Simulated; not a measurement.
# Ge2Ag2Ba, PBE: a self-consistent calculation at fixed positions

Program: an electronic-structure code (development build), plane waves with its own PAW datasets. The cell is strained, with displaced atoms. It was generated, and needn't be a real material.

## Input

Lengths are in Å, energies in eV and positions fractional. Keys for the starting density, mixing and convergence are left out.

```yaml
crystal:
  lattice:
    - [0.012512, 4.540032, 0.01192]
    - [4.404728, 0.012512, 0.019947]
    - [2.185341, 2.262361, -5.280541]
  atoms:
    - { symbol: Ge, position: [0.34193, 0.389787, 0.265551] }
    - { symbol: Ge, position: [0.637316, 0.623637, 0.760635] }
    - { symbol: Ag, position: [0.759558, 0.296689, 0.495729] }
    - { symbol: Ag, position: [0.26386, 0.758442, 0.482332] }
    - { symbol: Ba, position: [0.011729, 0.00983, 0.028156] }
kpoints:
  mp_grid: { grid: [4, 5, 4], shift: [0.0, 0.5, 0.0] }
magnetization:
  spin_polarized: false
scf:
  occupations: { method: fermi_dirac, width: 0.1454 }
  lower_state_search: "off"
hamiltonian:
  pseudopotentials: { kind: paw }
  xc: pbe
basis:
  ecutwfc: 420
```

## Result

- Free energy: -29721.6177 eV per cell, -5944.3235 eV per atom (its zero depends on the PAW datasets)
- Energy extrapolated to zero smearing: -29721.5635 eV per cell
- Valence electrons: 76
- k-points at the start of the run: 42
- Spin: not polarised

Electrons near each atom are the smooth valence density's integral over a sphere (radii in Å: Ge 1.40, Ag 1.40, Ba 1.40). The spheres may overlap, only waves up to 11 Å⁻¹ are summed, and the values aren't ionic charges.

| Atom | Electrons |
|---|---|
| Ge 1 | 13.17 |
| Ge 2 | 12.97 |
| Ag 3 | 18.27 |
| Ag 4 | 18.28 |
| Ba 5 | 7.43 |

Long-wave Fourier components of the smooth valence density, as its integral over the cell times exp(-iG·r), in electrons:

| h k l | d, Å | Re | Im |
|---|---|---|---|
| 0 0 1 | 5.296 | -26.5 | -3.45 |
| 1 0 0 | 4.181 | -8.49 | -1.27 |
| 1 0 1 | 4.165 | -13.5 | -1.05 |
| 0 1 0 | 4.080 | -14.8 | 1.00 |
| 0 1 1 | 4.054 | -4.65 | 0.07 |
| 1 1 1 | 3.170 | -2.13 | 2.28 |
| 1 -1 0 | 3.152 | -2.67 | -0.52 |
| 1 0 -1 | 2.794 | 19.1 | 2.31 |
| 1 0 2 | 2.780 | 15.8 | -2.22 |
| 0 1 -1 | 2.767 | 17.2 | 0.38 |
| 0 1 2 | 2.743 | 11.5 | -3.83 |
| 1 1 0 | 2.732 | 23.7 | -6.11 |
| 1 -1 1 | 2.712 | 28.8 | 3.46 |
| 1 1 2 | 2.708 | 26.2 | -3.93 |

This state isn't known to be the ground state.
